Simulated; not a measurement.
# HoSi2Fe2, r2SCAN: a self-consistent calculation at fixed positions

Program: an electronic-structure code (development build), plane waves with its own PAW datasets. The cell is a known structure type with other elements put in, at an estimated volume. It was generated, and needn't be a real material.

## Input

Lengths are in Å, energies in eV and positions fractional. Keys for the starting density, mixing and convergence are left out.

```yaml
crystal:
  lattice:
    - [0.0, 3.9329009, 0.0]
    - [3.9329009, 0.0, 0.0]
    - [1.96645045, 1.96645045, -4.90316689]
  atoms:
    - { symbol: Ho, position: [0.0, 0.0, 0.0], spin: 4.0 }
    - { symbol: Si, position: [0.3648, 0.3648, 0.2704] }
    - { symbol: Si, position: [0.6352, 0.6352, 0.7296] }
    - { symbol: Fe, position: [0.75, 0.25, 0.5], spin: -4.0 }
    - { symbol: Fe, position: [0.25, 0.75, 0.5], spin: 4.0 }
kpoints:
  mp_grid: { grid: [5, 5, 4], shift: [0.0, 0.0, 0.5] }
magnetization:
  spin_polarized: true
scf:
  occupations: { method: fermi_dirac }
hamiltonian:
  pseudopotentials: { kind: paw }
  xc: r2scan
basis:
  ecutwfc: 500
```

## Result

- Free energy: -21584.4444 eV per cell, -4316.8889 eV per atom (its zero depends on the PAW datasets)
- Energy extrapolated to zero smearing: -21584.3762 eV per cell
- Valence electrons: 61
- k-points at the start of the run: 50 (the crystal's symmetry wasn't imposed)
- Spin: collinear
- Total spin moment of the cell: about 4.5 μB

Electrons near each atom are the smooth valence density's integral over a sphere (radii in Å: Ho 1.40, Si 1.40, Fe 1.40). The spheres may overlap, only waves up to 11 Å⁻¹ are summed, and the values aren't ionic charges. The spin moments are the program's own, from other spheres that don't overlap.

| Atom | Electrons | Spin moment, μB |
|---|---|---|
| Ho 1 | 18.78 | 4.01 |
| Si 2 | 3.94 | -0.01 |
| Si 3 | 3.94 | -0.01 |
| Fe 4 | 16.23 | -1.25 |
| Fe 5 | 16.20 | 1.71 |

Long-wave Fourier components of the smooth valence density, as its integral over the cell times exp(-iG·r), in electrons:

| h k l | d, Å | Re | Im |
|---|---|---|---|
| 0 0 1 | 4.903 | -11.5 | 0.00 |
| 0 1 0 | 3.650 | 12.9 | -0.02 |
| 0 1 1 | 3.650 | 12.9 | 0.02 |
| 1 0 0 | 3.650 | 12.9 | 0.02 |
| 1 0 1 | 3.650 | 12.9 | -0.02 |
| 1 1 1 | 2.781 | -7.55 | 0.00 |
| 1 -1 0 | 2.781 | -7.54 | 0.00 |
| 0 1 2 | 2.514 | 12.6 | -0.01 |
| 0 1 -1 | 2.514 | 12.6 | 0.01 |
| 1 0 2 | 2.514 | 12.6 | 0.01 |
| 1 0 -1 | 2.514 | 12.6 | -0.01 |
| 0 0 2 | 2.452 | 30.4 | -0.01 |
| 1 1 0 | 2.419 | 30.9 | 0.00 |
| 1 1 2 | 2.419 | 30.9 | 0.00 |

This state isn't known to be the ground state. An open f shell has many self-consistent states, and a run often ends in a higher one.
